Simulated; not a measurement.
# GaTiFe2, r2SCAN: a self-consistent calculation at fixed positions

Program: an electronic-structure code (development build), plane waves with its own PAW datasets. The cell is strained, with displaced atoms. It was generated, and needn't be a real material.

## Input

Lengths are in Å, energies in eV and positions fractional. Keys for the starting density, mixing and convergence are left out.

```yaml
crystal:
  lattice:
    - [-0.026767, 2.831783, 2.813744]
    - [2.84492, 0.004874, 2.782104]
    - [2.918372, 2.873595, -0.068578]
  atoms:
    - { symbol: Ga, position: [0.982638, 0.990942, 0.022818] }
    - { symbol: Ti, position: [0.511071, 0.504153, 0.495137] }
    - { symbol: Fe, position: [0.234385, 0.270457, 0.2325] }
    - { symbol: Fe, position: [0.742207, 0.753757, 0.760422] }
kpoints:
  mp_grid: { grid: [5, 6, 5], shift: [0.0, 0.5, 0.5] }
magnetization:
  spin_polarized: false
scf:
  occupations: { method: fermi_dirac }
  lower_state_search: "off"
hamiltonian:
  pseudopotentials: { kind: paw }
  xc: r2scan
basis:
  ecutwfc: 500
```

## Result

- Free energy: -15266.8661 eV per cell, -3816.7165 eV per atom (its zero depends on the PAW datasets)
- Energy extrapolated to zero smearing: -15266.8001 eV per cell
- Valence electrons: 57
- k-points at the start of the run: 75
- Spin: not polarised

Electrons near each atom are the smooth valence density's integral over a sphere (radii in Å: Ga 1.40, Ti 1.40, Fe 1.40). The spheres may overlap, only waves up to 11 Å⁻¹ are summed, and the values aren't ionic charges.

| Atom | Electrons |
|---|---|
| Ga 1 | 12.74 |
| Ti 2 | 11.46 |
| Fe 3 | 16.23 |
| Fe 4 | 16.21 |

Long-wave Fourier components of the smooth valence density, as the integral over the cell of the density times exp(-iG·r), in electrons:

| h k l | d, Å | Re | Im |
|---|---|---|---|
| 0 0 1 | 3.372 | 3.77 | -1.59 |
| 1 0 0 | 3.307 | 2.28 | 1.65 |
| 1 1 1 | 3.265 | 0.29 | 0.70 |
| 0 1 0 | 3.259 | 0.45 | 0.84 |
| 0 1 1 | 2.893 | -6.46 | 0.48 |
| 1 0 1 | 2.850 | -6.20 | -2.72 |
| 1 1 0 | 2.831 | -6.56 | 0.85 |
| 1 0 -1 | 2.060 | 28.9 | 2.16 |
| 1 1 2 | 2.047 | 28.8 | -0.31 |
| 0 1 -1 | 2.021 | 28.3 | -0.53 |
| 1 -1 0 | 2.014 | 28.4 | 2.66 |
| 2 1 1 | 1.996 | 28.1 | 1.82 |
| 1 2 1 | 1.989 | 28.2 | -0.82 |
| 0 1 2 | 1.766 | 0.30 | -1.51 |

This state isn't known to be the ground state. Spin polarisation was switched off, and a magnetic state may lie much lower.
